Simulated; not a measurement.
# C7PY4B8, a composed functional: a self-consistent calculation at fixed positions

Program: an electronic-structure code (development build), plane waves with its own PAW datasets. The cell is a crystal's, with a point defect. It was generated, and needn't be a real material.

## Input

Lengths are in Å, energies in eV and positions fractional. Keys for the starting density, mixing and convergence are left out.

```yaml
crystal:
  lattice:
    - [5.499364, -0.120189, 0.042117]
    - [-0.120189, 5.405535, 0.080318]
    - [0.059715, 0.113876, 7.392484]
  atoms:
    - { symbol: C, position: [0.15299, 0.648031, 0.246119] }
    - { symbol: C, position: [0.152607, 0.663431, 0.751934] }
    - { symbol: C, position: [0.333276, 0.181594, 0.24673] }
    - { symbol: C, position: [0.361871, 0.163025, 0.732865] }
    - { symbol: P, position: [0.840942, 0.314593, 0.256862] }
    - { symbol: C, position: [0.827684, 0.32749, 0.740361] }
    - { symbol: C, position: [0.638508, 0.848518, 0.258045] }
    - { symbol: C, position: [0.656683, 0.828045, 0.753616] }
    - { symbol: "Y", position: [0.967308, 0.996068, 0.009613] }
    - { symbol: "Y", position: [0.989621, 0.991977, 0.505667] }
    - { symbol: "Y", position: [0.501739, 0.494299, 0.002135] }
    - { symbol: "Y", position: [0.506764, 0.498711, 0.516154] }
    - { symbol: B, position: [0.343314, 0.855181, 0.245852] }
    - { symbol: B, position: [0.34105, 0.86157, 0.74661] }
    - { symbol: B, position: [0.120986, 0.363867, 0.249553] }
    - { symbol: B, position: [0.145546, 0.358419, 0.743919] }
    - { symbol: B, position: [0.655429, 0.119114, 0.243062] }
    - { symbol: B, position: [0.626031, 0.134241, 0.74214] }
    - { symbol: B, position: [0.857883, 0.646689, 0.242917] }
    - { symbol: B, position: [0.875917, 0.629107, 0.744394] }
kpoints:
  mp_grid: { grid: [4, 4, 3], shift: [0.5, 0.5, 0.5] }
magnetization:
  spin_polarized: false
scf:
  occupations: { method: fermi_dirac }
  lower_state_search: "off"
hamiltonian:
  pseudopotentials: { kind: paw }
  xc: { exchange: b88, correlation: none }
basis:
  ecutwfc: 420
```

## Result

- Free energy: -18911.7172 eV per cell, -945.5859 eV per atom (its zero depends on the PAW datasets)
- Energy extrapolated to zero smearing: -18911.6622 eV per cell
- Valence electrons: 101
- k-points at the start of the run: 24
- Spin: not polarised

Electrons near each atom are the smooth valence density's integral over a sphere (radii in Å: C 1.06, P 1.39, Y 1.40, B 1.15). The spheres may overlap, only waves up to 11 Å⁻¹ are summed, and the values aren't ionic charges.

| Atom | Electrons |
|---|---|
| C 1 | 4.35 |
| C 2 | 4.41 |
| C 3 | 4.01 |
| C 4 | 4.34 |
| P 5 | 6.74 |
| C 6 | 4.22 |
| C 7 | 4.30 |
| C 8 | 4.08 |
| Y 9 | 9.00 |
| Y 10 | 8.98 |
| Y 11 | 8.92 |
| Y 12 | 8.96 |
| B 13 | 3.56 |
| B 14 | 3.68 |
| B 15 | 4.22 |
| B 16 | 3.38 |
| B 17 | 4.30 |
| B 18 | 4.02 |
| B 19 | 3.61 |
| B 20 | 3.68 |

Long-wave Fourier components of the smooth valence density, as its integral over the cell times exp(-iG·r), in electrons:

| h k l | d, Å | Re | Im |
|---|---|---|---|
| 0 0 1 | 7.389 | -0.73 | -0.02 |
| 1 0 0 | 5.495 | 0.11 | 2.92 |
| 0 1 0 | 5.400 | 0.14 | -0.48 |
| 1 0 1 | 4.445 | -0.04 | -0.99 |
| 0 1 1 | 4.425 | -0.50 | -0.79 |
| 1 0 -1 | 4.374 | -0.03 | 2.27 |
| 0 1 -1 | 4.297 | 0.22 | 1.33 |
| 1 -1 0 | 3.940 | 13.7 | 1.30 |
| 1 1 0 | 3.768 | 13.8 | 3.41 |
| 0 0 2 | 3.695 | -11.3 | -4.27 |
| 1 -1 -1 | 3.492 | -2.09 | 1.23 |
| 1 -1 1 | 3.462 | 2.13 | 1.02 |
| 1 1 1 | 3.403 | 0.30 | 2.08 |
| 1 1 -1 | 3.313 | -0.04 | 0.52 |

This state isn't known to be the ground state.
